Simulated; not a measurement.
# Li2Mn4O8, PBE: a self-consistent calculation at fixed positions

Program: an electronic-structure code (development build), plane waves with its own PAW datasets. The cell matches entry 1514029 of the Crystallography Open Database, at 1.021 times its volume per atom.

## Input

Lengths are in Å, energies in eV and positions fractional. Keys for the starting density, mixing and convergence are left out.

```yaml
crystal:
  lattice:
    - [0.0, 4.15252198, 4.15252198]
    - [4.15252198, 0.0, 4.15252198]
    - [4.15252198, 4.15252198, 0.0]
  atoms:
    - { symbol: Li, position: [0.125, 0.125, 0.125] }
    - { symbol: Li, position: [0.875, 0.875, 0.875] }
    - { symbol: Mn, position: [0.5, 0.5, 0.5] }
    - { symbol: Mn, position: [0.0, 0.5, 0.5] }
    - { symbol: Mn, position: [0.5, 0.5, 0.0] }
    - { symbol: Mn, position: [0.5, 0.0, 0.5] }
    - { symbol: O, position: [0.26122, 0.26122, 0.26122] }
    - { symbol: O, position: [0.28366, 0.73878, 0.73878] }
    - { symbol: O, position: [0.26122, 0.26122, 0.71634] }
    - { symbol: O, position: [0.73878, 0.28366, 0.73878] }
    - { symbol: O, position: [0.71634, 0.26122, 0.26122] }
    - { symbol: O, position: [0.73878, 0.73878, 0.73878] }
    - { symbol: O, position: [0.26122, 0.71634, 0.26122] }
    - { symbol: O, position: [0.73878, 0.73878, 0.28366] }
kpoints:
  mp_grid: { grid: [4, 4, 4], shift: [0.0, 0.0, 0.0] }
magnetization:
  spin_polarized: true
scf:
  occupations: { method: fermi_dirac, width: 0.0962 }
hamiltonian:
  pseudopotentials: { kind: paw }
  xc: pbe
basis:
  ecutwfc: 420
```

## Result

- Free energy: -20550.2274 eV per cell, -1467.8734 eV per atom (its zero depends on the PAW datasets)
- Energy extrapolated to zero smearing: -20550.1424 eV per cell
- Valence electrons: 114
- k-points at the start of the run: 8
- Spin: collinear
- Total spin moment of the cell: about 10.1 μB

Electrons near each atom are the smooth valence density's integral over a sphere (radii in Å: Li 1.40, Mn 1.40, O 0.95). The spheres may overlap, only waves up to 11 Å⁻¹ are summed, and the values aren't ionic charges. The spin moments are the program's own, from other spheres that don't overlap.

| Atom | Electrons | Spin moment, μB |
|---|---|---|
| Li 1 | 3.55 | 0.01 |
| Li 2 | 3.55 | 0.01 |
| Mn 3 | 15.20 | 2.20 |
| Mn 4 | 15.20 | 2.20 |
| Mn 5 | 15.20 | 2.20 |
| Mn 6 | 15.20 | 2.20 |
| O 7 | 5.67 | 0.01 |
| O 8 | 5.67 | 0.01 |
| O 9 | 5.67 | 0.01 |
| O 10 | 5.67 | 0.01 |
| O 11 | 5.67 | 0.01 |
| O 12 | 5.67 | 0.01 |
| O 13 | 5.67 | 0.01 |
| O 14 | 5.67 | 0.01 |

Long-wave Fourier components of the smooth valence density, as its integral over the cell times exp(-iG·r), in electrons:

| h k l | d, Å | Re | Im |
|---|---|---|---|
| 0 0 1 | 4.795 | -26.3 | 0.00 |
| 0 1 0 | 4.795 | -26.3 | 0.00 |
| 1 0 0 | 4.795 | -26.3 | 0.00 |
| 1 1 1 | 4.795 | 26.3 | 0.00 |
| 0 1 -1 | 2.936 | 4.40 | 0.00 |
| 1 0 -1 | 2.936 | 4.40 | 0.00 |
| 1 1 2 | 2.936 | -4.40 | 0.00 |
| 1 2 1 | 2.936 | -4.40 | 0.00 |
| 1 -1 0 | 2.936 | 4.40 | 0.00 |
| 2 1 1 | 2.936 | -4.40 | 0.00 |
| 0 1 2 | 2.504 | -19.5 | 0.00 |
| 0 2 1 | 2.504 | -19.5 | 0.00 |
| 1 0 2 | 2.504 | -19.5 | 0.00 |
| 1 -1 1 | 2.504 | 19.5 | 0.00 |

This state isn't known to be the ground state.
